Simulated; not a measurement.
# Cd2Sb2Ca, a composed functional: a self-consistent calculation at fixed positions

Program: an electronic-structure code (development build), plane waves with its own PAW datasets. The cell matches entry 7221360 of the Crystallography Open Database, at 1.017 times its volume per atom.

## Input

Lengths are in Å, energies in eV and positions fractional. Keys for the starting density, mixing and convergence are left out.

```yaml
crystal:
  lattice:
    - [2.33765, 4.048926, 0.0]
    - [-2.33765, 4.048926, 0.0]
    - [0.0, 0.0, 7.639977]
  atoms:
    - { symbol: Cd, position: [0.3333, 0.3334, 0.6297] }
    - { symbol: Cd, position: [0.6667, 0.6666, 0.3703] }
    - { symbol: Sb, position: [0.3333, 0.3334, 0.2387] }
    - { symbol: Sb, position: [0.6667, 0.6666, 0.7613] }
    - { symbol: Ca, position: [0.0, 0.0, 0.0] }
kpoints:
  mp_grid: { grid: [5, 5, 3], shift: [0.0, 0.0, 0.0] }
magnetization:
  spin_polarized: false
scf:
  occupations: { method: fermi_dirac }
  lower_state_search: "off"
hamiltonian:
  pseudopotentials: { kind: paw }
  xc: { exchange: b88, correlation: pbe }
basis:
  ecutwfc: 420
```

## Result

- Free energy: -31380.8497 eV per cell, -6276.1699 eV per atom (its zero depends on the PAW datasets)
- Energy extrapolated to zero smearing: -31380.8450 eV per cell
- Valence electrons: 80
- k-points at the start of the run: 24
- Spin: not polarised

Electrons near each atom are the smooth valence density's integral over a sphere (radii in Å: Cd 1.40, Sb 1.40, Ca 1.40). The spheres may overlap, only waves up to 11 Å⁻¹ are summed, and the values aren't ionic charges.

| Atom | Electrons |
|---|---|
| Cd 1 | 18.72 |
| Cd 2 | 18.72 |
| Sb 3 | 13.23 |
| Sb 4 | 13.23 |
| Ca 5 | 8.37 |

Long-wave Fourier components of the smooth valence density, as its integral over the cell times exp(-iG·r), in electrons:

| h k l | d, Å | Re | Im |
|---|---|---|---|
| 0 0 1 | 7.640 | -14.8 | 0.00 |
| 0 1 0 | 4.049 | -20.0 | 0.00 |
| 1 0 0 | 4.049 | -20.0 | 0.00 |
| 1 1 0 | 4.049 | -20.0 | 0.00 |
| 0 0 2 | 3.820 | -16.2 | 0.00 |
| 0 1 1 | 3.578 | 17.0 | 0.00 |
| 0 1 -1 | 3.578 | 14.6 | 0.00 |
| 1 0 1 | 3.578 | 17.0 | 0.00 |
| 1 0 -1 | 3.578 | 14.6 | 0.00 |
| 1 1 1 | 3.578 | 14.6 | 0.00 |
| 1 1 -1 | 3.578 | 17.0 | 0.00 |
| 0 1 2 | 2.779 | -9.83 | 0.00 |
| 0 1 -2 | 2.779 | 38.3 | 0.00 |
| 1 0 2 | 2.779 | -9.85 | 0.00 |

This state isn't known to be the ground state.
